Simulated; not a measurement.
# Y2BaMnO5, a composed functional: a self-consistent calculation at fixed positions

Program: an electronic-structure code (development build), plane waves with its own PAW datasets. The cell is a known structure type with other elements put in, at an estimated volume. It was generated, and needn't be a real material.

## Input

Lengths are in Å, energies in eV and positions fractional. Keys for the starting density, mixing and convergence are left out.

```yaml
crystal:
  lattice:
    - [0.0, 5.83689484, 0.0]
    - [3.80887202, 0.0, 0.0]
    - [1.90443601, 2.91844692, -5.7431918]
  atoms:
    - { symbol: "Y", position: [0.7022, 0.2022, 0.5956] }
    - { symbol: "Y", position: [0.2978, 0.7978, 0.4044] }
    - { symbol: Ba, position: [0.0, 0.0, 0.0] }
    - { symbol: Mn, position: [0.5, 0.5, 0.0] }
    - { symbol: O, position: [0.1103, 0.3504, 0.2992] }
    - { symbol: O, position: [0.5905, 0.3504, 0.2992] }
    - { symbol: O, position: [0.8897, 0.6496, 0.7008] }
    - { symbol: O, position: [0.4095, 0.6496, 0.7008] }
    - { symbol: O, position: [0.5, 0.0, 0.0] }
kpoints:
  mp_grid: { grid: [4, 5, 3], shift: [0.0, 0.0, 0.0] }
magnetization:
  spin_polarized: false
scf:
  occupations: { method: fermi_dirac }
  lower_state_search: "off"
hamiltonian:
  pseudopotentials: { kind: paw }
  xc: { exchange: { b88: 0.77, rpbe: 0.23 }, correlation: pbe }
basis:
  ecutwfc: 420
```

## Result

- Free energy: -20452.5190 eV per cell, -2272.5021 eV per atom (its zero depends on the PAW datasets)
- Energy extrapolated to zero smearing: -20452.4708 eV per cell
- Valence electrons: 77
- k-points at the start of the run: 31
- Spin: not polarised

Electrons near each atom are the smooth valence density's integral over a sphere (radii in Å: Y 1.40, Ba 1.40, Mn 1.40, O 0.95). The spheres may overlap, only waves up to 11 Å⁻¹ are summed, and the values aren't ionic charges.

| Atom | Electrons |
|---|---|
| Y 1 | 8.99 |
| Y 2 | 8.99 |
| Ba 3 | 7.37 |
| Mn 4 | 15.01 |
| O 5 | 5.65 |
| O 6 | 5.65 |
| O 7 | 5.65 |
| O 8 | 5.65 |
| O 9 | 5.78 |

Long-wave Fourier components of the smooth valence density, as its integral over the cell times exp(-iG·r), in electrons:

| h k l | d, Å | Re | Im |
|---|---|---|---|
| 0 0 1 | 5.743 | 5.08 | 0.00 |
| 1 0 0 | 5.204 | -17.6 | 0.00 |
| 1 0 1 | 5.204 | -17.6 | 0.00 |
| 0 1 0 | 3.615 | -10.0 | 0.00 |
| 0 1 1 | 3.615 | -10.0 | 0.00 |
| 1 0 -1 | 3.201 | -1.59 | 0.00 |
| 1 0 2 | 3.201 | -1.59 | 0.00 |
| 1 1 1 | 3.190 | -0.34 | 0.00 |
| 1 -1 0 | 3.190 | -0.34 | 0.00 |
| 2 0 1 | 2.918 | 10.3 | 0.00 |
| 0 0 2 | 2.872 | 6.94 | 0.00 |
| 1 1 0 | 2.789 | 16.3 | 0.00 |
| 1 1 2 | 2.789 | 16.3 | 0.00 |
| 1 -1 1 | 2.789 | 16.3 | 0.00 |

This state isn't known to be the ground state.
